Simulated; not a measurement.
# Cr8Ti4, PBE: a self-consistent calculation at fixed positions

Program: an electronic-structure code (development build), plane waves with its own PAW datasets. The cell is disordered. It was generated, and needn't be a real material.

## Input

Lengths are in Å, energies in eV and positions fractional. Keys for the starting density, mixing and convergence are left out.

```yaml
crystal:
  lattice:
    - [5.355181, 0.530549, 0.21208]
    - [-0.071249, 6.32121, 0.808231]
    - [0.795443, 0.022557, 5.559079]
  atoms:
    - { symbol: Cr, position: [0.316226, 0.574027, 0.081319] }
    - { symbol: Cr, position: [0.232646, 0.803941, 0.42557] }
    - { symbol: Cr, position: [0.712529, 0.435932, 0.219371] }
    - { symbol: Cr, position: [0.431595, 0.194895, 0.11343] }
    - { symbol: Cr, position: [0.355265, 0.927565, 0.867024] }
    - { symbol: Cr, position: [0.457223, 0.212271, 0.541415] }
    - { symbol: Cr, position: [0.978083, 0.668677, 0.839524] }
    - { symbol: Cr, position: [0.896334, 0.086497, 0.415295] }
    - { symbol: Ti, position: [0.930373, 0.14821, 0.876225] }
    - { symbol: Ti, position: [0.594176, 0.62663, 0.63757] }
    - { symbol: Ti, position: [0.050637, 0.438004, 0.487827] }
    - { symbol: Ti, position: [0.691295, 0.842412, 0.187979] }
kpoints:
  mp_grid: { grid: [4, 3, 4], shift: [0.5, 0.0, 0.0] }
magnetization:
  spin_polarized: false
scf:
  occupations: { method: fermi_dirac }
  lower_state_search: "off"
hamiltonian:
  pseudopotentials: { kind: paw }
  xc: pbe
basis:
  ecutwfc: 420
```

## Result

- Free energy: -37012.3681 eV per cell, -3084.3640 eV per atom (its zero depends on the PAW datasets)
- Energy extrapolated to zero smearing: -37012.0562 eV per cell
- Valence electrons: 160
- k-points at the start of the run: 24
- Spin: not polarised

Electrons near each atom are the smooth valence density's integral over a sphere (radii in Å: Cr 1.40, Ti 1.40). The spheres may overlap, only waves up to 11 Å⁻¹ are summed, and the values aren't ionic charges.

| Atom | Electrons |
|---|---|
| Cr 1 | 13.66 |
| Cr 2 | 13.47 |
| Cr 3 | 13.68 |
| Cr 4 | 13.54 |
| Cr 5 | 13.56 |
| Cr 6 | 13.49 |
| Cr 7 | 13.46 |
| Cr 8 | 13.47 |
| Ti 9 | 10.84 |
| Ti 10 | 11.02 |
| Ti 11 | 11.22 |
| Ti 12 | 11.16 |

Long-wave Fourier components of the smooth valence density, as its integral over the cell times exp(-iG·r), in electrons:

| h k l | d, Å | Re | Im |
|---|---|---|---|
| 0 1 0 | 6.305 | -0.53 | 2.41 |
| 0 0 1 | 5.488 | -1.89 | -10.5 |
| 1 0 0 | 5.284 | -8.29 | -4.19 |
| 0 1 1 | 4.394 | -9.11 | 11.9 |
| 1 1 0 | 4.198 | 6.76 | 0.60 |
| 1 0 1 | 4.179 | -0.15 | 7.28 |
| 0 1 -1 | 3.924 | 8.95 | 2.54 |
| 1 -1 0 | 3.917 | -12.0 | -8.02 |
| 1 1 1 | 3.737 | 2.43 | -5.46 |
| 1 0 -1 | 3.518 | -15.3 | -12.4 |
| 1 -1 1 | 3.276 | 5.17 | -4.26 |
| 0 2 0 | 3.152 | -5.68 | -17.1 |
| 1 -1 -1 | 3.107 | -4.36 | 1.55 |
| 1 1 -1 | 3.039 | -12.6 | 11.5 |

This state isn't known to be the ground state.
